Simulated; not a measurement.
# V6Os2, a composed functional: a self-consistent calculation at fixed positions

Program: an electronic-structure code (development build), plane waves with its own PAW datasets. The cell is a known structure type with other elements put in, at an estimated volume. It was generated, and needn't be a real material.

## Input

Lengths are in Å, energies in eV and positions fractional. Keys for the starting density, mixing and convergence are left out.

```yaml
crystal:
  lattice:
    - [4.892099, 0.0, 0.0]
    - [0.0, 4.892099, 0.0]
    - [0.0, 0.0, 4.892099]
  atoms:
    - { symbol: V, position: [0.25, 0.0, 0.5] }
    - { symbol: V, position: [0.5, 0.75, 0.0] }
    - { symbol: V, position: [0.75, 0.0, 0.5] }
    - { symbol: V, position: [0.5, 0.25, 0.0] }
    - { symbol: V, position: [0.0, 0.5, 0.75] }
    - { symbol: V, position: [0.0, 0.5, 0.25] }
    - { symbol: Os, position: [0.0, 0.0, 0.0] }
    - { symbol: Os, position: [0.5, 0.5, 0.5] }
kpoints:
  mp_grid: { grid: [2, 2, 2], shift: [0, 0, 0] }
magnetization:
  spin_polarized: false
scf:
  occupations: { method: fermi_dirac }
hamiltonian:
  pseudopotentials: { kind: paw }
  xc:
    exchange: pbe
    correlation: pbe
    exx: { coeff: 0.238, omega: 0.213 }
basis:
  ecutwfc: 420
```

## Result

The hybrid ran on the mesh above. Its free energy and density were then corrected to a 4×4×4 mesh, by adding the change that a PBE run showed between the two meshes.

- Free energy: -40240.0242 eV per cell, -5030.0030 eV per atom (its zero depends on the PAW datasets)
- Valence electrons: 110
- k-points at the start of the run: 4
- Spin: not polarised

Electrons near each atom are the smooth valence density's integral over a sphere (radii in Å: V 1.40, Os 1.40). The spheres may overlap, only waves up to 11 Å⁻¹ are summed, and the values aren't ionic charges.

| Atom | Electrons |
|---|---|
| V 1 | 12.34 |
| V 2 | 12.34 |
| V 3 | 12.34 |
| V 4 | 12.34 |
| V 5 | 12.34 |
| V 6 | 12.34 |
| Os 7 | 14.93 |
| Os 8 | 14.93 |

Long-wave Fourier components of the smooth valence density, as its integral over the cell times exp(-iG·r), in electrons:

| h k l | d, Å | Re | Im |
|---|---|---|---|
| 0 1 1 | 3.459 | 2.41 | 0.00 |
| 0 1 -1 | 3.459 | 2.41 | 0.00 |
| 1 0 1 | 3.459 | 2.41 | 0.00 |
| 1 0 -1 | 3.459 | 2.41 | 0.00 |
| 1 1 0 | 3.459 | 2.41 | 0.00 |
| 1 -1 0 | 3.459 | 2.41 | 0.00 |
| 0 0 2 | 2.446 | 28.1 | 0.00 |
| 0 2 0 | 2.446 | 28.1 | 0.00 |
| 2 0 0 | 2.446 | 28.1 | 0.00 |
| 0 1 2 | 2.188 | 24.8 | 0.00 |
| 0 1 -2 | 2.188 | 24.8 | 0.00 |
| 0 2 1 | 2.188 | -24.8 | 0.00 |
| 0 2 -1 | 2.188 | -24.8 | 0.00 |
| 1 0 2 | 2.188 | -24.8 | 0.00 |

This state isn't known to be the ground state.
